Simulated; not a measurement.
# Au8K4, a composed functional: a self-consistent calculation at fixed positions

Program: an electronic-structure code (development build), plane waves with its own PAW datasets. The cell matches entry 2018869 of the Crystallography Open Database, at 1.035 times its volume per atom.

## Input

Lengths are in Å, energies in eV and positions fractional. Keys for the starting density, mixing and convergence are left out.

```yaml
crystal:
  lattice:
    - [2.843863, 4.925714, 0.0]
    - [-2.843863, 4.925714, 0.0]
    - [0.0, 0.0, 9.903703]
  atoms:
    - { symbol: Au, position: [0.167, 0.167, 0.25] }
    - { symbol: Au, position: [0.833, 0.334, 0.75] }
    - { symbol: Au, position: [0.666, 0.167, 0.25] }
    - { symbol: Au, position: [0.833, 0.833, 0.75] }
    - { symbol: Au, position: [0.167, 0.666, 0.25] }
    - { symbol: Au, position: [0.334, 0.833, 0.75] }
    - { symbol: Au, position: [0.0, 0.0, 0.0] }
    - { symbol: Au, position: [0.0, 0.0, 0.5] }
    - { symbol: K, position: [0.3333, 0.3334, 0.939] }
    - { symbol: K, position: [0.6666, 0.6667, 0.439] }
    - { symbol: K, position: [0.3333, 0.3334, 0.561] }
    - { symbol: K, position: [0.6667, 0.6667, 0.061] }
kpoints:
  mp_grid: { grid: [4, 4, 2], shift: [0.0, 0.0, 0.5] }
magnetization:
  spin_polarized: false
scf:
  occupations: { method: gaussian, width: 0.0172 }
  lower_state_search: "off"
hamiltonian:
  pseudopotentials: { kind: paw }
  xc: { exchange: { slater: 0.5, rpw86: 0.5 }, correlation: lda }
basis:
  ecutwfc: 420
```

## Result

- Free energy: -110896.8005 eV per cell, -9241.4000 eV per atom (its zero depends on the PAW datasets)
- Energy extrapolated to zero smearing: -110896.7993 eV per cell
- Valence electrons: 188
- k-points at the start of the run: 10
- Spin: not polarised

Electrons near each atom are the smooth valence density's integral over a sphere (radii in Å: Au 1.40, K 1.40). The spheres may overlap, only waves up to 11 Å⁻¹ are summed, and the values aren't ionic charges.

| Atom | Electrons |
|---|---|
| Au 1 | 17.81 |
| Au 2 | 17.81 |
| Au 3 | 17.81 |
| Au 4 | 17.81 |
| Au 5 | 17.81 |
| Au 6 | 17.81 |
| Au 7 | 17.80 |
| Au 8 | 17.80 |
| K 9 | 7.89 |
| K 10 | 7.89 |
| K 11 | 7.89 |
| K 12 | 7.89 |

Long-wave Fourier components of the smooth valence density, as its integral over the cell times exp(-iG·r), in electrons:

| h k l | d, Å | Re | Im |
|---|---|---|---|
| 0 0 2 | 4.952 | -43.1 | 0.00 |
| 0 1 0 | 4.926 | 33.1 | 0.00 |
| 1 1 0 | 4.926 | 33.1 | 0.00 |
| 1 0 0 | 4.926 | 33.1 | 0.00 |
| 0 1 1 | 4.410 | -17.7 | 0.00 |
| 0 1 -1 | 4.410 | 17.7 | 0.00 |
| 1 1 1 | 4.410 | 17.7 | 0.00 |
| 1 1 -1 | 4.410 | -17.7 | 0.00 |
| 1 0 1 | 4.410 | -17.7 | 0.00 |
| 1 0 -1 | 4.410 | 17.7 | 0.00 |
| 0 1 2 | 3.492 | 5.34 | 0.00 |
| 0 1 -2 | 3.492 | 5.34 | 0.00 |
| 1 0 2 | 3.492 | 5.34 | 0.00 |
| 1 0 -2 | 3.492 | 5.34 | 0.00 |

This state isn't known to be the ground state.
